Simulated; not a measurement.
# N3Fe6, PBE: a self-consistent calculation at fixed positions

Program: an electronic-structure code (development build), plane waves with its own PAW datasets. The cell is disordered. It was generated, and needn't be a real material.

## Input

Lengths are in Å, energies in eV and positions fractional. Keys for the starting density, mixing and convergence are left out.

```yaml
crystal:
  lattice:
    - [4.899347, -1.095117, 0.002144]
    - [-0.256914, 3.964853, -0.646847]
    - [0.217773, -0.218636, 4.770827]
  atoms:
    - { symbol: "N", position: [0.094363, 0.875189, 0.031753] }
    - { symbol: "N", position: [0.154247, 0.212819, 0.306069] }
    - { symbol: "N", position: [0.430587, 0.418301, 0.147398] }
    - { symbol: Fe, position: [0.697543, 0.695195, 0.893571] }
    - { symbol: Fe, position: [0.429221, 0.927104, 0.269429] }
    - { symbol: Fe, position: [0.460123, 0.083235, 0.77757] }
    - { symbol: Fe, position: [0.142864, 0.411284, 0.727503] }
    - { symbol: Fe, position: [0.992003, 0.801873, 0.498873] }
    - { symbol: Fe, position: [0.840954, 0.303122, 0.120024] }
kpoints:
  mp_grid: { grid: [4, 5, 4], shift: [0.5, 0.5, 0.5] }
magnetization:
  spin_polarized: false
scf:
  occupations: { method: fermi_dirac }
  lower_state_search: "off"
hamiltonian:
  pseudopotentials: { kind: paw }
  xc: pbe
basis:
  ecutwfc: 420
```

## Result

- Free energy: -28024.7162 eV per cell, -3113.8574 eV per atom (its zero depends on the PAW datasets)
- Energy extrapolated to zero smearing: -28024.4392 eV per cell
- Valence electrons: 111
- k-points at the start of the run: 40
- Spin: not polarised

Electrons near each atom are the smooth valence density's integral over a sphere (radii in Å: N 1.02, Fe 1.40). The spheres may overlap, only waves up to 11 Å⁻¹ are summed, and the values aren't ionic charges.

| Atom | Electrons |
|---|---|
| N 1 | 4.85 |
| N 2 | 5.01 |
| N 3 | 4.88 |
| Fe 4 | 16.37 |
| Fe 5 | 16.45 |
| Fe 6 | 16.20 |
| Fe 7 | 16.00 |
| Fe 8 | 16.04 |
| Fe 9 | 16.22 |

Long-wave Fourier components of the smooth valence density, as its integral over the cell times exp(-iG·r), in electrons:

| h k l | d, Å | Re | Im |
|---|---|---|---|
| 1 0 0 | 4.824 | 1.54 | -2.27 |
| 0 0 1 | 4.676 | 10.9 | 4.57 |
| 0 1 0 | 3.789 | 7.52 | 1.74 |
| 1 -1 0 | 3.474 | -10.1 | -7.41 |
| 1 0 -1 | 3.362 | -14.7 | 15.6 |
| 1 0 1 | 3.352 | -9.14 | 15.4 |
| 0 1 -1 | 3.285 | -6.34 | 0.12 |
| 1 -1 1 | 3.069 | -2.73 | 17.1 |
| 0 1 1 | 2.691 | -7.65 | -16.3 |
| 1 1 0 | 2.650 | -22.8 | -5.93 |
| 1 -1 -1 | 2.573 | -0.64 | -4.95 |
| 1 1 -1 | 2.461 | 15.4 | 5.14 |
| 2 0 0 | 2.412 | 12.4 | 3.82 |
| 2 -1 0 | 2.344 | 13.2 | 8.21 |

This state isn't known to be the ground state.
